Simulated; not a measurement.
# Cd2Ca3Si2, a composed functional: a self-consistent calculation at fixed positions

Program: an electronic-structure code (development build), plane waves with its own PAW datasets. The cell is a known structure type with other elements put in, at an estimated volume. It was generated, and needn't be a real material.

## Input

Lengths are in Å, energies in eV and positions fractional. Keys for the starting density, mixing and convergence are left out.

```yaml
crystal:
  lattice:
    - [0.0, 0.0, 4.857114]
    - [4.245729, 0.0, 0.0]
    - [2.122865, 9.680263, -2.428557]
  atoms:
    - { symbol: Cd, position: [0.4323, 0.0677, 0.8646] }
    - { symbol: Cd, position: [0.5677, 0.9323, 0.1354] }
    - { symbol: Ca, position: [0.1858, 0.8142, 0.3716] }
    - { symbol: Ca, position: [0.8142, 0.1858, 0.6284] }
    - { symbol: Ca, position: [0.0, 0.5, 0.0] }
    - { symbol: Si, position: [0.3563, 0.6437, 0.7126] }
    - { symbol: Si, position: [0.6437, 0.3563, 0.2874] }
kpoints:
  mp_grid: { grid: [4, 4, 2], shift: [0.0, 0.0, 0.0] }
magnetization:
  spin_polarized: false
scf:
  occupations: { method: methfessel_paxton, width: 0.0306 }
  lower_state_search: "off"
hamiltonian:
  pseudopotentials: { kind: paw }
  xc: { exchange: { rpbe: 0.16, slater: 0.84 }, correlation: lyp }
basis:
  ecutwfc: 420
```

## Result

- Free energy: -22681.1414 eV per cell, -3240.1631 eV per atom (its zero depends on the PAW datasets)
- Energy extrapolated to zero smearing: -22681.1412 eV per cell
- Valence electrons: 78
- k-points at the start of the run: 20
- Spin: not polarised

Electrons near each atom are the smooth valence density's integral over a sphere (radii in Å: Cd 1.40, Ca 1.40, Si 1.40). The spheres may overlap, only waves up to 11 Å⁻¹ are summed, and the values aren't ionic charges.

| Atom | Electrons |
|---|---|
| Cd 1 | 18.93 |
| Cd 2 | 18.93 |
| Ca 3 | 8.34 |
| Ca 4 | 8.34 |
| Ca 5 | 8.31 |
| Si 6 | 3.10 |
| Si 7 | 3.10 |

Long-wave Fourier components of the smooth valence density, as its integral over the cell times exp(-iG·r), in electrons:

| h k l | d, Å | Re | Im |
|---|---|---|---|
| 0 0 1 | 9.680 | 20.0 | 0.00 |
| 0 0 2 | 4.840 | -2.02 | 0.00 |
| 1 0 0 | 4.711 | -20.3 | 0.00 |
| 1 0 -1 | 4.711 | -20.3 | 0.00 |
| 0 1 0 | 4.147 | 25.0 | 0.00 |
| 0 1 1 | 4.147 | 25.0 | 0.00 |
| 1 0 1 | 3.881 | -11.4 | 0.00 |
| 1 0 -2 | 3.881 | -11.4 | 0.00 |
| 0 1 2 | 3.547 | -6.39 | 0.00 |
| 0 1 -1 | 3.547 | -6.39 | 0.00 |
| 0 0 3 | 3.227 | -6.78 | 0.00 |
| 1 1 0 | 3.197 | -19.6 | 0.00 |
| 1 -1 -1 | 3.197 | -19.6 | 0.00 |
| 1 1 1 | 3.035 | -31.8 | 0.00 |

This state isn't known to be the ground state.
